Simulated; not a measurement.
# Zn5Eu, revPBE with spin-orbit coupling: a self-consistent calculation at fixed positions

Program: an electronic-structure code (development build), plane waves with its own PAW datasets. The cell is a known structure type with other elements put in, then strained and with its atoms displaced. It was generated, and needn't be a real material.

## Input

Lengths are in Å, energies in eV and positions fractional. Keys for the starting density, mixing and convergence are left out.

```yaml
crystal:
  lattice:
    - [5.455581, 0.105728, -0.023023]
    - [-2.636228, 4.630095, 0.019604]
    - [-0.018839, 0.007646, 4.336087]
  atoms:
    - { symbol: Zn, position: [0.515978, 0.011846, 0.486306] }
    - { symbol: Zn, position: [0.505038, 0.504954, 0.511085] }
    - { symbol: Zn, position: [0.999488, 0.515419, 0.486033] }
    - { symbol: Zn, position: [0.337186, 0.667762, 0.01548] }
    - { symbol: Zn, position: [0.671688, 0.331586, 0.02692] }
    - { symbol: Eu, position: [0.990363, 0.987814, 0.993546], spin: 7, spin_axis: [0.9998, 0.01938, -0.00422] }
kpoints:
  mp_grid: { grid: [4, 4, 4], shift: [0.5, 0.5, 0.5] }
magnetization:
  noncollinear: true
  spin_orbit: true
scf:
  occupations: { method: fermi_dirac }
hamiltonian:
  pseudopotentials: { kind: paw_fr }
  xc: revpbe
basis:
  ecutwfc: 420
```

## Result

- Free energy: -25399.6444 eV per cell, -4233.2741 eV per atom (its zero depends on the PAW datasets)
- Energy extrapolated to zero smearing: -25399.5627 eV per cell
- Valence electrons: 77
- k-points at the start of the run: 64
- Spin: spinor wavefunctions
- Total spin moment of the cell: about (6.6, -0.2, -1.7) μB

Electrons near each atom are the smooth valence density's integral over a sphere (radii in Å: Zn 1.40, Eu 1.40). The spheres may overlap, only waves up to 11 Å⁻¹ are summed, and the values aren't ionic charges. The spin moments are the program's own, under a smooth weight round each atom that overlaps its neighbours', so an atom can show some of a neighbour's spin and they needn't add up to the total.

| Atom | Electrons | Spin moment (x, y, z), μB |
|---|---|---|
| Zn 1 | 11.33 | 0.00, 0.00, 0.00 |
| Zn 2 | 11.34 | 0.00, 0.00, 0.00 |
| Zn 3 | 11.29 | 0.01, 0.00, 0.00 |
| Zn 4 | 11.33 | 0.01, 0.00, 0.00 |
| Zn 5 | 11.37 | 0.01, 0.00, 0.00 |
| Eu 6 | 14.76 | 6.07, -0.15, -1.60 |

Long-wave Fourier components of the smooth valence density, as its integral over the cell times exp(-iG·r), in electrons:

| h k l | d, Å | Re | Im |
|---|---|---|---|
| 1 0 0 | 4.793 | -7.25 | 2.48 |
| 0 1 0 | 4.680 | -7.21 | 1.53 |
| 1 -1 0 | 4.633 | -7.50 | -0.66 |
| 0 0 1 | 4.336 | 2.44 | -3.17 |
| 1 0 -1 | 3.225 | 9.70 | -1.31 |
| 1 0 1 | 3.206 | 10.9 | 0.54 |
| 0 1 1 | 3.187 | 9.72 | 1.33 |
| 1 -1 -1 | 3.181 | 10.5 | -2.91 |
| 0 1 -1 | 3.175 | 10.8 | -0.58 |
| 1 -1 1 | 3.151 | 9.30 | 4.53 |
| 1 1 0 | 2.755 | 16.9 | 2.46 |
| 2 -1 0 | 2.726 | 16.7 | -2.11 |
| 1 -2 0 | 2.664 | 16.2 | -0.39 |
| 2 0 0 | 2.397 | 22.0 | -0.53 |

This state isn't known to be the ground state.
